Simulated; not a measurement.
# F6NiRh, r2SCAN with spin-orbit coupling: a self-consistent calculation at fixed positions

Program: an electronic-structure code (development build), plane waves with its own PAW datasets. The cell is a known structure type with other elements put in, at an estimated volume. It was generated, and needn't be a real material.

## Input

Lengths are in Å, energies in eV and positions fractional. Keys for the starting density, mixing and convergence are left out.

```yaml
crystal:
  lattice:
    - [2.462656, 4.265439, 0.0]
    - [-2.462656, 4.265439, 0.0]
    - [0.0, -2.843626, 4.443987]
  atoms:
    - { symbol: F, position: [0.244, 0.624, 0.775] }
    - { symbol: F, position: [0.907, 0.244, 0.775] }
    - { symbol: F, position: [0.624, 0.907, 0.775] }
    - { symbol: F, position: [0.756, 0.376, 0.225] }
    - { symbol: F, position: [0.093, 0.756, 0.225] }
    - { symbol: F, position: [0.376, 0.093, 0.225] }
    - { symbol: Ni, position: [0.5, 0.5, 0.5], spin: 2, spin_axis: [-0.02674, 0.82376, 0.56631] }
    - { symbol: Rh, position: [0.0, 0.0, 0.0], spin: 1, spin_axis: [-0.02674, 0.82376, 0.56631] }
kpoints:
  mp_grid: { grid: [5, 5, 4], shift: [0.5, 0.5, 0.0] }
magnetization:
  noncollinear: true
  spin_orbit: true
scf:
  occupations: { method: gaussian, width: 0.0337 }
hamiltonian:
  pseudopotentials: { kind: paw_fr }
  xc: r2scan
basis:
  ecutwfc: 500
```

## Result

- Free energy: -17107.6304 eV per cell, -2138.4538 eV per atom (its zero depends on the PAW datasets)
- Energy extrapolated to zero smearing: -17107.6304 eV per cell
- Valence electrons: 77
- k-points at the start of the run: 51
- Spin: spinor wavefunctions
- Total spin moment of the cell: about (-0.1, 2.5, 1.7) μB

Electrons near each atom are the smooth valence density's integral over a sphere (radii in Å: F 0.96, Ni 1.38, Rh 1.40). The spheres may overlap, only waves up to 11 Å⁻¹ are summed, and the values aren't ionic charges. The spin moments are the program's own, under a smooth weight round each atom that overlaps its neighbours', so an atom can show some of a neighbour's spin and they needn't add up to the total.

| Atom | Electrons | Spin moment (x, y, z), μB |
|---|---|---|
| F 1 | 6.80 | 0.00, 0.15, 0.10 |
| F 2 | 6.80 | -0.01, 0.15, 0.09 |
| F 3 | 6.80 | -0.01, 0.14, 0.11 |
| F 4 | 6.80 | 0.00, 0.15, 0.10 |
| F 5 | 6.80 | -0.01, 0.15, 0.09 |
| F 6 | 6.80 | -0.01, 0.14, 0.11 |
| Ni 7 | 17.29 | -0.05, 1.43, 0.98 |
| Rh 8 | 18.00 | -0.01, 0.55, 0.37 |

Long-wave Fourier components of the smooth valence density, as its integral over the cell times exp(-iG·r), in electrons:

| h k l | d, Å | Re | Im |
|---|---|---|---|
| 0 0 1 | 4.444 | 3.76 | 0.00 |
| 0 1 0 | 4.063 | -0.38 | 0.00 |
| 1 0 0 | 4.063 | -0.38 | 0.00 |
| 1 1 -1 | 4.063 | -0.38 | 0.00 |
| 0 1 -1 | 3.593 | 29.3 | 0.00 |
| 1 0 -1 | 3.593 | 29.3 | 0.00 |
| 1 1 0 | 3.593 | 29.3 | 0.00 |
| 0 1 1 | 2.626 | 19.5 | 0.00 |
| 1 0 1 | 2.626 | 19.5 | 0.00 |
| 1 1 -2 | 2.626 | 19.5 | 0.00 |
| 1 -1 0 | 2.463 | 6.77 | 0.00 |
| 1 2 -1 | 2.463 | 6.77 | 0.00 |
| 2 1 -1 | 2.463 | 6.77 | 0.00 |
| 0 1 -2 | 2.261 | -4.24 | 0.00 |

This state isn't known to be the ground state.
